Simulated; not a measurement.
# P4Pd4Sr2, a composed functional: a self-consistent calculation at fixed positions

Program: an electronic-structure code (development build), plane waves with its own PAW datasets. The cell is a crystal's, with a point defect. It was generated, and needn't be a real material.

## Input

Lengths are in Å, energies in eV and positions fractional. Keys for the starting density, mixing and convergence are left out.

```yaml
crystal:
  lattice:
    - [-2.138989, 2.11255, 4.956625]
    - [4.278843, 0.013252, -0.005405]
    - [2.165493, 6.31402, -4.934748]
  atoms:
    - { symbol: P, position: [0.086339, 0.378828, 0.309147] }
    - { symbol: P, position: [0.580117, 0.395922, 0.811679] }
    - { symbol: P, position: [0.422154, 0.610473, 0.189653] }
    - { symbol: Pd, position: [0.915436, 0.618114, 0.687789] }
    - { symbol: Pd, position: [0.130855, 0.26037, 0.627182] }
    - { symbol: Pd, position: [0.625059, 0.249809, 0.123787] }
    - { symbol: Pd, position: [0.382596, 0.754792, 0.879327] }
    - { symbol: P, position: [0.877495, 0.743347, 0.382115] }
    - { symbol: Sr, position: [0.01043, 0.995211, 0.004215] }
    - { symbol: Sr, position: [0.495966, 0.991673, 0.498631] }
kpoints:
  mp_grid: { grid: [4, 5, 3], shift: [0.5, 0.5, 0.0] }
magnetization:
  spin_polarized: false
scf:
  occupations: { method: fermi_dirac }
  lower_state_search: "off"
hamiltonian:
  pseudopotentials: { kind: paw }
  xc: { exchange: rpbe, correlation: lda }
basis:
  ecutwfc: 420
```

## Result

- Free energy: -38418.5949 eV per cell, -3841.8595 eV per atom (its zero depends on the PAW datasets)
- Energy extrapolated to zero smearing: -38418.5157 eV per cell
- Valence electrons: 112
- k-points at the start of the run: 30
- Spin: not polarised

Electrons near each atom are the smooth valence density's integral over a sphere (radii in Å: P 1.39, Pd 1.40, Sr 1.40). The spheres may overlap, only waves up to 11 Å⁻¹ are summed, and the values aren't ionic charges.

| Atom | Electrons |
|---|---|
| P 1 | 4.75 |
| P 2 | 4.88 |
| P 3 | 4.82 |
| Pd 4 | 17.70 |
| Pd 5 | 17.50 |
| Pd 6 | 17.47 |
| Pd 7 | 17.48 |
| P 8 | 4.54 |
| Sr 9 | 8.13 |
| Sr 10 | 8.13 |

Long-wave Fourier components of the smooth valence density, as its integral over the cell times exp(-iG·r), in electrons:

| h k l | d, Å | Re | Im |
|---|---|---|---|
| 0 0 1 | 7.739 | 4.54 | 20.1 |
| 1 0 0 | 5.208 | 0.80 | -2.96 |
| 1 0 -1 | 4.948 | -31.2 | -11.1 |
| 1 -1 -1 | 3.931 | -4.44 | -4.69 |
| 0 1 0 | 3.924 | -5.08 | -3.06 |
| 1 0 1 | 3.884 | -6.00 | 17.5 |
| 0 0 2 | 3.869 | -2.94 | -19.2 |
| 0 1 1 | 3.755 | -10.5 | -3.28 |
| 1 -1 0 | 3.740 | -10.6 | -2.72 |
| 1 0 -2 | 3.576 | -18.1 | 10.4 |
| 1 -1 -2 | 3.309 | 15.4 | 11.7 |
| 0 1 -1 | 3.290 | 17.5 | 12.1 |
| 0 1 2 | 3.011 | -10.5 | 2.58 |
| 1 -1 1 | 2.993 | -10.7 | 0.75 |

This state isn't known to be the ground state.
